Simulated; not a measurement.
# GaTiFe2, revPBE: a self-consistent calculation at fixed positions

Program: an electronic-structure code (development build), plane waves with its own PAW datasets. The cell is strained, with displaced atoms. It was generated, and needn't be a real material.

## Input

Lengths are in Å, energies in eV and positions fractional. Keys for the starting density, mixing and convergence are left out.

```yaml
crystal:
  lattice:
    - [0.014626, 2.858712, 2.917127]
    - [2.92873, -0.024171, 2.955923]
    - [2.899001, 2.867778, 0.005559]
  atoms:
    - { symbol: Ga, position: [0.995779, 0.981282, 0.990237] }
    - { symbol: Ti, position: [0.49938, 0.522478, 0.512171] }
    - { symbol: Fe, position: [0.257958, 0.191281, 0.265985] }
    - { symbol: Fe, position: [0.737816, 0.741453, 0.729428] }
kpoints:
  mp_grid: { grid: [5, 5, 5], shift: [0.0, 0.0, 0.5] }
magnetization:
  spin_polarized: false
scf:
  occupations: { method: cold, width: 0.2449 }
  lower_state_search: "off"
hamiltonian:
  pseudopotentials: { kind: paw }
  xc: revpbe
basis:
  ecutwfc: 420
```

## Result

- Free energy: -15258.3003 eV per cell, -3814.5751 eV per atom (its zero depends on the PAW datasets)
- Energy extrapolated to zero smearing: -15258.3148 eV per cell
- Valence electrons: 57
- k-points at the start of the run: 63
- Spin: not polarised

Electrons near each atom are the smooth valence density's integral over a sphere (radii in Å: Ga 1.40, Ti 1.40, Fe 1.40). The spheres may overlap, only waves up to 11 Å⁻¹ are summed, and the values aren't ionic charges.

| Atom | Electrons |
|---|---|
| Ga 1 | 12.62 |
| Ti 2 | 11.46 |
| Fe 3 | 16.12 |
| Fe 4 | 16.13 |

Long-wave Fourier components of the smooth valence density, as the integral over the cell of the density times exp(-iG·r), in electrons:

| h k l | d, Å | Re | Im |
|---|---|---|---|
| 0 1 0 | 3.390 | 5.48 | 3.11 |
| 1 1 1 | 3.352 | 2.15 | 3.82 |
| 0 0 1 | 3.344 | -1.13 | 1.17 |
| 1 0 0 | 3.330 | 0.13 | 0.20 |
| 1 1 0 | 2.933 | -5.98 | -4.77 |
| 0 1 1 | 2.906 | -6.18 | -5.04 |
| 1 0 1 | 2.875 | -6.11 | -0.34 |
| 1 2 1 | 2.080 | 27.0 | 8.03 |
| 0 1 -1 | 2.065 | 28.3 | 3.33 |
| 1 -1 0 | 2.049 | 28.3 | -3.22 |
| 1 0 -1 | 2.049 | 29.1 | 0.13 |
| 2 1 1 | 2.042 | 28.1 | 4.84 |
| 1 1 2 | 2.039 | 27.8 | 4.68 |
| 1 2 0 | 1.778 | -1.16 | 1.16 |

This state isn't known to be the ground state. Spin polarisation was switched off, and a magnetic state may lie much lower.
